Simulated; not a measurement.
# AgNCu3, HSE06: a self-consistent calculation at fixed positions

Program: an electronic-structure code (development build), plane waves with its own PAW datasets. The cell is a known structure type with other elements put in, at an estimated volume. It was generated, and needn't be a real material.

## Input

Lengths are in Å, energies in eV and positions fractional. Keys for the starting density, mixing and convergence are left out.

```yaml
crystal:
  lattice:
    - [3.991946, 0.0, 0.0]
    - [0.0, 3.991946, 0.0]
    - [0.0, 0.0, 3.991946]
  atoms:
    - { symbol: Ag, position: [0.0, 0.0, 0.0] }
    - { symbol: "N", position: [0.5, 0.5, 0.5] }
    - { symbol: Cu, position: [0.0, 0.5, 0.5], spin: 1.0 }
    - { symbol: Cu, position: [0.5, 0.0, 0.5], spin: 1.0 }
    - { symbol: Cu, position: [0.5, 0.5, 0.0], spin: 1.0 }
kpoints:
  mp_grid: { grid: [3, 3, 3], shift: [0, 0, 0] }
magnetization:
  spin_polarized: true
scf:
  occupations: { method: gaussian, width: 0.0996 }
hamiltonian:
  pseudopotentials: { kind: paw }
  xc: hse06
basis:
  ecutwfc: 420
```

## Result

The hybrid ran on the mesh above. Its free energy and density were then corrected to a 5×5×5 mesh, by adding the change that a PBE run showed between the two meshes.

- Free energy: -27848.7077 eV per cell, -5569.7415 eV per atom (its zero depends on the PAW datasets)
- Valence electrons: 81
- k-points at the start of the run: 4
- Spin: collinear
- Total spin moment of the cell: about 0.4 μB

Electrons near each atom are the smooth valence density's integral over a sphere (radii in Å: Ag 1.40, N 1.02, Cu 1.40). The spheres may overlap, only waves up to 11 Å⁻¹ are summed, and the values aren't ionic charges. The spin moments are the program's own, from other spheres that don't overlap.

| Atom | Electrons | Spin moment, μB |
|---|---|---|
| Ag 1 | 18.09 | 0.03 |
| N 2 | 4.88 | 0.06 |
| Cu 3 | 18.69 | 0.08 |
| Cu 4 | 18.69 | 0.08 |
| Cu 5 | 18.69 | 0.08 |

Long-wave Fourier components of the smooth valence density, as its integral over the cell times exp(-iG·r), in electrons:

| h k l | d, Å | Re | Im |
|---|---|---|---|
| 0 0 1 | 3.992 | -5.24 | 0.00 |
| 0 1 0 | 3.992 | -5.24 | 0.00 |
| 1 0 0 | 3.992 | -5.24 | 0.00 |
| 0 1 1 | 2.823 | 1.07 | 0.00 |
| 0 1 -1 | 2.823 | 1.07 | 0.00 |
| 1 0 1 | 2.823 | 1.07 | 0.00 |
| 1 0 -1 | 2.823 | 1.07 | 0.00 |
| 1 1 0 | 2.823 | 1.07 | 0.00 |
| 1 -1 0 | 2.823 | 1.07 | 0.00 |
| 1 1 1 | 2.305 | 45.3 | 0.00 |
| 1 1 -1 | 2.305 | 45.3 | 0.00 |
| 1 -1 1 | 2.305 | 45.3 | 0.00 |
| 1 -1 -1 | 2.305 | 45.3 | 0.00 |
| 0 0 2 | 1.996 | 44.6 | 0.00 |

This state isn't known to be the ground state.
